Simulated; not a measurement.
# Na2O, r2SCAN: a self-consistent calculation at fixed positions

Program: an electronic-structure code (development build), plane waves with its own PAW datasets. The cell matches entry 9009063 of the Crystallography Open Database, at 0.997 times its volume per atom.

## Input

Lengths are in Å, energies in eV and positions fractional. Keys for the starting density, mixing and convergence are left out.

```yaml
crystal:
  lattice:
    - [0.0, 2.77183261, 2.77183261]
    - [2.77183261, 0.0, 2.77183261]
    - [2.77183261, 2.77183261, 0.0]
  atoms:
    - { symbol: Na, position: [0.25, 0.25, 0.25] }
    - { symbol: Na, position: [0.75, 0.75, 0.75] }
    - { symbol: O, position: [0.0, 0.0, 0.0] }
kpoints:
  mp_grid: { grid: [6, 6, 6], shift: [0.0, 0.0, 0.0] }
magnetization:
  spin_polarized: false
scf:
  occupations: { method: methfessel_paxton, width: 0.1234 }
  lower_state_search: "off"
hamiltonian:
  pseudopotentials: { kind: paw }
  xc: r2scan
basis:
  ecutwfc: 500
```

## Result

- Free energy: -3547.2758 eV per cell, -1182.4253 eV per atom (its zero depends on the PAW datasets)
- Energy extrapolated to zero smearing: -3547.2758 eV per cell
- Valence electrons: 24
- k-points at the start of the run: 16
- Spin: not polarised

Electrons near each atom are the smooth valence density's integral over a sphere (radii in Å: Na 1.40, O 0.95). The spheres may overlap, only waves up to 11 Å⁻¹ are summed, and the values aren't ionic charges.

| Atom | Electrons |
|---|---|
| Na 1 | 8.46 |
| Na 2 | 8.46 |
| O 3 | 5.61 |

Long-wave Fourier components of the smooth valence density, as its integral over the cell times exp(-iG·r), in electrons:

| h k l | d, Å | Re | Im |
|---|---|---|---|
| 0 1 0 | 3.201 | 4.90 | 0.00 |
| 1 0 0 | 3.201 | 4.90 | 0.00 |
| 0 0 1 | 3.201 | 4.90 | 0.00 |
| 1 1 1 | 3.201 | 4.90 | 0.00 |
| 0 1 1 | 2.772 | -8.58 | 0.00 |
| 1 0 1 | 2.772 | -8.58 | 0.00 |
| 1 1 0 | 2.772 | -8.58 | 0.00 |
| 1 -1 0 | 1.960 | 13.4 | 0.00 |
| 0 1 -1 | 1.960 | 13.4 | 0.00 |
| 1 0 -1 | 1.960 | 13.4 | 0.00 |
| 1 1 2 | 1.960 | 13.4 | 0.00 |
| 1 2 1 | 1.960 | 13.4 | 0.00 |
| 2 1 1 | 1.960 | 13.4 | 0.00 |
| 1 -1 1 | 1.671 | 2.14 | 0.00 |

This state isn't known to be the ground state.
